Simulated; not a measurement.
# NiSi3P4, PBE: a self-consistent calculation at fixed positions

Program: an electronic-structure code (development build), plane waves with its own PAW datasets. The cell is strained, with displaced atoms. It was generated, and needn't be a real material.

## Input

Lengths are in Å, energies in eV and positions fractional. Keys for the starting density, mixing and convergence are left out.

```yaml
crystal:
  lattice:
    - [-0.011067, 5.194952, 0.029393]
    - [5.310164, -0.011067, 0.128768]
    - [2.520401, 2.562463, -5.089141]
  atoms:
    - { symbol: Ni, position: [0.992049, 0.014461, 0.99] }
    - { symbol: Si, position: [0.476023, 0.494005, 0.009682] }
    - { symbol: P, position: [0.655992, 0.107934, 0.242472] }
    - { symbol: P, position: [0.866007, 0.865869, 0.769192] }
    - { symbol: P, position: [0.113412, 0.630193, 0.23951] }
    - { symbol: P, position: [0.356374, 0.347858, 0.772448] }
    - { symbol: Si, position: [0.264835, 0.752565, 0.484265] }
    - { symbol: Si, position: [0.744779, 0.255239, 0.496194] }
kpoints:
  mp_grid: { grid: [4, 4, 4], shift: [0.5, 0.5, 0.0] }
magnetization:
  spin_polarized: false
scf:
  occupations: { method: fermi_dirac }
  lower_state_search: "off"
hamiltonian:
  pseudopotentials: { kind: paw }
  xc: pbe
basis:
  ecutwfc: 420
```

## Result

- Free energy: -10771.3530 eV per cell, -1346.4191 eV per atom (its zero depends on the PAW datasets)
- Energy extrapolated to zero smearing: -10771.3434 eV per cell
- Valence electrons: 50
- k-points at the start of the run: 32
- Spin: not polarised

Electrons near each atom are the smooth valence density's integral over a sphere (radii in Å: Ni 1.38, Si 1.40, P 1.39). The spheres may overlap, only waves up to 11 Å⁻¹ are summed, and the values aren't ionic charges.

| Atom | Electrons |
|---|---|
| Ni 1 | 18.39 |
| Si 2 | 3.69 |
| P 3 | 5.06 |
| P 4 | 4.84 |
| P 5 | 4.91 |
| P 6 | 4.96 |
| Si 7 | 3.49 |
| Si 8 | 3.64 |

Long-wave Fourier components of the smooth valence density, as its integral over the cell times exp(-iG·r), in electrons:

| h k l | d, Å | Re | Im |
|---|---|---|---|
| 0 0 1 | 5.163 | 15.0 | 0.55 |
| 0 1 0 | 4.816 | 14.2 | -1.47 |
| 1 0 0 | 4.662 | 14.2 | 0.92 |
| 0 1 1 | 4.627 | 14.3 | -0.43 |
| 1 0 1 | 4.619 | 14.4 | 1.02 |
| 1 -1 0 | 3.720 | 13.3 | 2.67 |
| 1 1 1 | 3.703 | 13.3 | 0.32 |
| 1 1 0 | 3.072 | 16.5 | 7.03 |
| 1 -1 1 | 3.057 | 17.5 | 10.3 |
| 1 -1 -1 | 2.982 | 16.4 | -5.82 |
| 0 1 -1 | 2.955 | 12.0 | -2.14 |
| 1 1 2 | 2.950 | 16.5 | -5.50 |
| 1 0 -1 | 2.885 | 12.4 | -0.15 |
| 1 0 2 | 2.854 | 11.9 | 1.99 |

This state isn't known to be the ground state.
